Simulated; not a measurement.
# Ru4Pu2, r2SCAN: a self-consistent calculation at fixed positions

Program: an electronic-structure code (development build), plane waves with its own PAW datasets. The cell matches entry 1522327 of the Crystallography Open Database, at 1.030 times its volume per atom.

## Input

Lengths are in Å, energies in eV and positions fractional. Keys for the starting density, mixing and convergence are left out.

```yaml
crystal:
  lattice:
    - [0.0, 3.77233358, 3.77233358]
    - [3.77233358, 0.0, 3.77233358]
    - [3.77233358, 3.77233358, 0.0]
  atoms:
    - { symbol: Ru, position: [0.625, 0.625, 0.625], spin: 2.0 }
    - { symbol: Ru, position: [0.125, 0.625, 0.625], spin: -2.0 }
    - { symbol: Ru, position: [0.625, 0.625, 0.125], spin: 2.0 }
    - { symbol: Ru, position: [0.625, 0.125, 0.625], spin: -2.0 }
    - { symbol: Pu, position: [0.0, 0.0, 0.0], spin: 5.0 }
    - { symbol: Pu, position: [0.25, 0.25, 0.25], spin: -5.0 }
kpoints:
  mp_grid: { grid: [4, 4, 4], shift: [0.0, 0.0, 0.0] }
magnetization:
  spin_polarized: true
scf:
  occupations: { method: fermi_dirac }
hamiltonian:
  pseudopotentials: { kind: paw }
  xc: r2scan
basis:
  ecutwfc: 500
```

## Result

- Free energy: -53721.1719 eV per cell, -8953.5287 eV per atom (its zero depends on the PAW datasets)
- Energy extrapolated to zero smearing: -53721.0338 eV per cell
- Valence electrons: 96
- k-points at the start of the run: 36 (the crystal's symmetry wasn't imposed)
- Spin: collinear
- Total spin moment of the cell: about -6.8 μB

Electrons near each atom are the smooth valence density's integral over a sphere (radii in Å: Ru 1.40, Pu 1.40). The spheres may overlap, only waves up to 11 Å⁻¹ are summed, and the values aren't ionic charges. The spin moments are the program's own, from other spheres that don't overlap.

| Atom | Electrons | Spin moment, μB |
|---|---|---|
| Ru 1 | 15.30 | 0.91 |
| Ru 2 | 15.30 | 0.91 |
| Ru 3 | 15.30 | 0.91 |
| Ru 4 | 15.30 | 0.91 |
| Pu 5 | 13.33 | -4.82 |
| Pu 6 | 13.33 | -4.82 |

Long-wave Fourier components of the smooth valence density, as the integral over the cell of the density times exp(-iG·r), in electrons:

| h k l | d, Å | Re | Im |
|---|---|---|---|
| 0 1 0 | 4.356 | -6.84 | 6.84 |
| 1 0 0 | 4.356 | -6.84 | 6.84 |
| 0 0 1 | 4.356 | -6.84 | 6.84 |
| 1 1 1 | 4.356 | -6.84 | -6.84 |
| 0 1 -1 | 2.667 | 12.4 | 0.00 |
| 1 0 -1 | 2.667 | 12.4 | 0.00 |
| 1 2 1 | 2.667 | 12.4 | 0.00 |
| 1 -1 0 | 2.667 | 12.4 | 0.00 |
| 2 1 1 | 2.667 | 12.4 | 0.00 |
| 1 1 2 | 2.667 | 12.4 | 0.00 |
| 1 2 0 | 2.275 | 14.6 | 14.6 |
| 2 1 0 | 2.275 | 14.6 | 14.6 |
| 0 2 1 | 2.275 | 14.6 | 14.6 |
| 1 1 -1 | 2.275 | 14.6 | -14.6 |

This state isn't known to be the ground state. An open f shell has many self-consistent states, and a run often ends in a higher one.
